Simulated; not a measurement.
# Zr2Al4C5, RPBE: a self-consistent calculation at fixed positions

Program: an electronic-structure code (development build), plane waves with its own PAW datasets. The cell matches entry 1528898 of the Crystallography Open Database, at 0.990 times its volume per atom.

## Input

Lengths are in Å, energies in eV and positions fractional. Keys for the starting density, mixing and convergence are left out.

```yaml
crystal:
  lattice:
    - [3.310479, 0.0, 0.0]
    - [-1.655239, 2.866969, 0.0]
    - [-1.655239, 0.955656, 13.603273]
  atoms:
    - { symbol: Zr, position: [0.6298, 0.3702, 0.8894] }
    - { symbol: Al, position: [0.1752, 0.8248, 0.5256] }
    - { symbol: Al, position: [0.352, 0.648, 0.056] }
    - { symbol: C, position: [0.0, 0.0, 0.0] }
    - { symbol: C, position: [0.266, 0.734, 0.798] }
    - { symbol: Al, position: [0.0696, 0.9304, 0.2088] }
    - { symbol: Zr, position: [0.8984, 0.1016, 0.6952] }
    - { symbol: C, position: [0.5303, 0.4697, 0.5909] }
    - { symbol: C, position: [0.3993, 0.6007, 0.1979] }
    - { symbol: Al, position: [0.4502, 0.5498, 0.3506] }
    - { symbol: C, position: [0.1283, 0.8717, 0.3849] }
kpoints:
  mp_grid: { grid: [6, 6, 2], shift: [0.5, 0.5, 0.5] }
magnetization:
  spin_polarized: false
scf:
  occupations: { method: fermi_dirac, width: 0.0926 }
  lower_state_search: "off"
hamiltonian:
  pseudopotentials: { kind: paw }
  xc: rpbe
basis:
  ecutwfc: 420
```

## Result

- Free energy: -11807.7246 eV per cell, -1073.4295 eV per atom (its zero depends on the PAW datasets)
- Energy extrapolated to zero smearing: -11807.6928 eV per cell
- Valence electrons: 56
- k-points at the start of the run: 21
- Spin: not polarised

Electrons near each atom are the smooth valence density's integral over a sphere (radii in Å: Zr 1.40, Al 1.40, C 1.06). The spheres may overlap, only waves up to 11 Å⁻¹ are summed, and the values aren't ionic charges.

| Atom | Electrons |
|---|---|
| Zr 1 | 10.31 |
| Al 2 | 2.79 |
| Al 3 | 2.99 |
| C 4 | 3.92 |
| C 5 | 3.90 |
| Al 6 | 3.14 |
| Zr 7 | 10.25 |
| C 8 | 3.89 |
| C 9 | 4.23 |
| Al 10 | 3.07 |
| C 11 | 4.06 |

Long-wave Fourier components of the smooth valence density, as its integral over the cell times exp(-iG·r), in electrons:

| h k l | d, Å | Re | Im |
|---|---|---|---|
| 0 0 1 | 13.603 | 3.99 | 12.3 |
| 0 0 2 | 6.802 | -5.19 | 2.66 |
| 0 0 3 | 4.534 | 3.19 | 3.32 |
| 0 0 4 | 3.401 | -4.68 | 6.92 |
| 1 0 0 | 2.860 | 0.08 | 1.33 |
| 1 -1 -1 | 2.860 | 0.08 | -1.33 |
| 0 1 0 | 2.860 | 0.08 | -1.33 |
| 1 0 -1 | 2.839 | 4.38 | 0.71 |
| 1 -1 0 | 2.839 | 4.38 | -0.70 |
| 0 1 1 | 2.839 | 4.38 | -0.71 |
| 1 0 1 | 2.760 | -8.40 | 2.84 |
| 1 -1 -2 | 2.760 | -8.40 | -2.84 |
| 0 1 -1 | 2.760 | -8.40 | -2.84 |
| 0 0 5 | 2.721 | 0.86 | -0.41 |

This state isn't known to be the ground state.
